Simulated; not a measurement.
# Tm2Se2, PBE: a self-consistent calculation at fixed positions

Program: an electronic-structure code (development build), plane waves with its own PAW datasets. The cell is a known structure type with other elements put in, at an estimated volume. It was generated, and needn't be a real material.

## Input

Lengths are in Å, energies in eV and positions fractional. Keys for the starting density, mixing and convergence are left out.

```yaml
crystal:
  lattice:
    - [5.93399654, 2.96699827, 2.96699827]
    - [2.96699827, 5.93399654, 2.96699827]
    - [2.96699827, 2.96699827, 5.93399654]
  atoms:
    - { symbol: Tm, position: [0.0, 0.0, 0.0], spin: 1.0 }
    - { symbol: Tm, position: [0.5, 0.5, 0.5], spin: 1.0 }
    - { symbol: Se, position: [0.25, 0.25, 0.25] }
    - { symbol: Se, position: [0.75, 0.75, 0.75] }
kpoints:
  mp_grid: { grid: [5, 5, 5], shift: [0.0, 0.0, 0.0] }
magnetization:
  spin_polarized: true
scf:
  occupations: { method: fermi_dirac }
hamiltonian:
  pseudopotentials: { kind: paw }
  xc: pbe
basis:
  ecutwfc: 420
```

## Result

- Free energy: -36769.2738 eV per cell, -9192.3184 eV per atom (its zero depends on the PAW datasets)
- Energy extrapolated to zero smearing: -36769.0606 eV per cell
- Valence electrons: 78
- k-points at the start of the run: 63 (the crystal's symmetry wasn't imposed)
- Spin: collinear
- Total spin moment of the cell: about 2.2 μB

Electrons near each atom are the smooth valence density's integral over a sphere (radii in Å: Tm 1.40, Se 1.40). The spheres may overlap, only waves up to 11 Å⁻¹ are summed, and the values aren't ionic charges. The spin moments are the program's own, from other spheres that don't overlap.

| Atom | Electrons | Spin moment, μB |
|---|---|---|
| Tm 1 | 20.85 | 1.17 |
| Tm 2 | 20.85 | 1.17 |
| Se 3 | 15.12 | 0.00 |
| Se 4 | 15.12 | 0.00 |

Long-wave Fourier components of the smooth valence density, as its integral over the cell times exp(-iG·r), in electrons:

| h k l | d, Å | Re | Im |
|---|---|---|---|
| 1 1 0 | 3.426 | 10.2 | 0.00 |
| 0 1 1 | 3.426 | 10.2 | 0.00 |
| 1 0 1 | 3.426 | 10.2 | 0.00 |
| 2 2 2 | 3.426 | 10.2 | 0.00 |
| 1 1 2 | 2.967 | 53.1 | 0.00 |
| 1 2 1 | 2.967 | 53.1 | 0.00 |
| 2 1 1 | 2.967 | 53.1 | 0.00 |
| 0 1 -1 | 2.098 | 40.7 | 0.00 |
| 3 3 2 | 2.098 | 40.7 | 0.00 |
| 1 0 -1 | 2.098 | 40.7 | 0.00 |
| 2 3 3 | 2.098 | 40.7 | 0.00 |
| 3 2 3 | 2.098 | 40.7 | 0.00 |
| 1 -1 0 | 2.098 | 40.7 | 0.00 |
| 0 0 2 | 1.789 | 7.09 | 0.00 |

This state isn't known to be the ground state. An open f shell has many self-consistent states, and a run often ends in a higher one.
